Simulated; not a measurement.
# Cd2C2O6, r2SCAN: a self-consistent calculation at fixed positions

Program: an electronic-structure code (development build), plane waves with its own PAW datasets. The cell is a slab in vacuum. It was generated, and needn't be a real material.

## Input

Lengths are in Å, energies in eV and positions fractional. Keys for the starting density, mixing and convergence are left out.

```yaml
crystal:
  lattice:
    - [4.80213, 0.0, 0.0]
    - [-2.53387, 5.497745, 0.0]
    - [0.0, 0.0, 20.14254364]
  atoms:
    - { symbol: Cd, position: [0.145722, 0.920693, 0.47705668] }
    - { symbol: Cd, position: [0.852782, 0.34699, 0.5763573] }
    - { symbol: C, position: [0.504047, 0.644463, 0.52720152] }
    - { symbol: C, position: [0.80776, 0.234742, 0.42199238] }
    - { symbol: O, position: [0.326583, 0.579926, 0.57800762] }
    - { symbol: O, position: [0.759705, 0.626227, 0.52741144] }
    - { symbol: O, position: [0.377084, 0.669535, 0.47641803] }
    - { symbol: O, position: [0.352435, 0.073457, 0.57745455] }
    - { symbol: O, position: [0.546506, 0.227389, 0.42822628] }
    - { symbol: O, position: [0.899426, 0.195844, 0.47970413] }
kpoints:
  mp_grid: { grid: [4, 4, 1], shift: [0.0, 0.0, 0.0] }
magnetization:
  spin_polarized: false
scf:
  occupations: { method: fermi_dirac }
  lower_state_search: "off"
hamiltonian:
  pseudopotentials: { kind: paw }
  xc: r2scan
efield:
  axis: 3
  dipole_correction: true
  amplitude: 0.255
basis:
  ecutwfc: 500
```

## Result

- Free energy: -20441.6788 eV per cell, -2044.1679 eV per atom (its zero depends on the PAW datasets)
- Energy extrapolated to zero smearing: -20441.5690 eV per cell
- Valence electrons: 84
- k-points at the start of the run: 10
- Spin: not polarised

Electrons near each atom are the smooth valence density's integral over a sphere (radii in Å: Cd 1.40, C 1.06, O 0.95). The spheres may overlap, only waves up to 11 Å⁻¹ are summed, and the values aren't ionic charges.

| Atom | Electrons |
|---|---|
| Cd 1 | 18.61 |
| Cd 2 | 18.66 |
| C 3 | 6.22 |
| C 4 | 5.10 |
| O 5 | 5.96 |
| O 6 | 6.01 |
| O 7 | 6.04 |
| O 8 | 5.38 |
| O 9 | 5.93 |
| O 10 | 5.90 |

Long-wave Fourier components of the smooth valence density, as the integral over the cell of the density times exp(-iG·r), in electrons:

| h k l | d, Å | Re | Im |
|---|---|---|---|
| 0 0 1 | 20.142 | -78.1 | 7.46 |
| 0 0 2 | 10.071 | 61.9 | -12.3 |
| 0 0 3 | 6.714 | -39.9 | 12.7 |
| 0 1 0 | 5.498 | -0.19 | -8.29 |
| 0 1 1 | 5.304 | 1.83 | -1.90 |
| 0 1 -1 | 5.304 | -3.29 | 13.8 |
| 0 0 4 | 5.036 | 17.6 | -8.45 |
| 0 1 2 | 4.826 | -1.32 | 14.5 |
| 0 1 -2 | 4.826 | 7.72 | -13.8 |
| 1 -1 0 | 4.439 | -17.0 | -10.4 |
| 1 0 0 | 4.361 | 7.67 | -0.18 |
| 1 -1 1 | 4.335 | 12.3 | 5.24 |
| 1 -1 -1 | 4.335 | 16.8 | 14.9 |
| 1 0 1 | 4.262 | -10.2 | 2.63 |

This state isn't known to be the ground state.
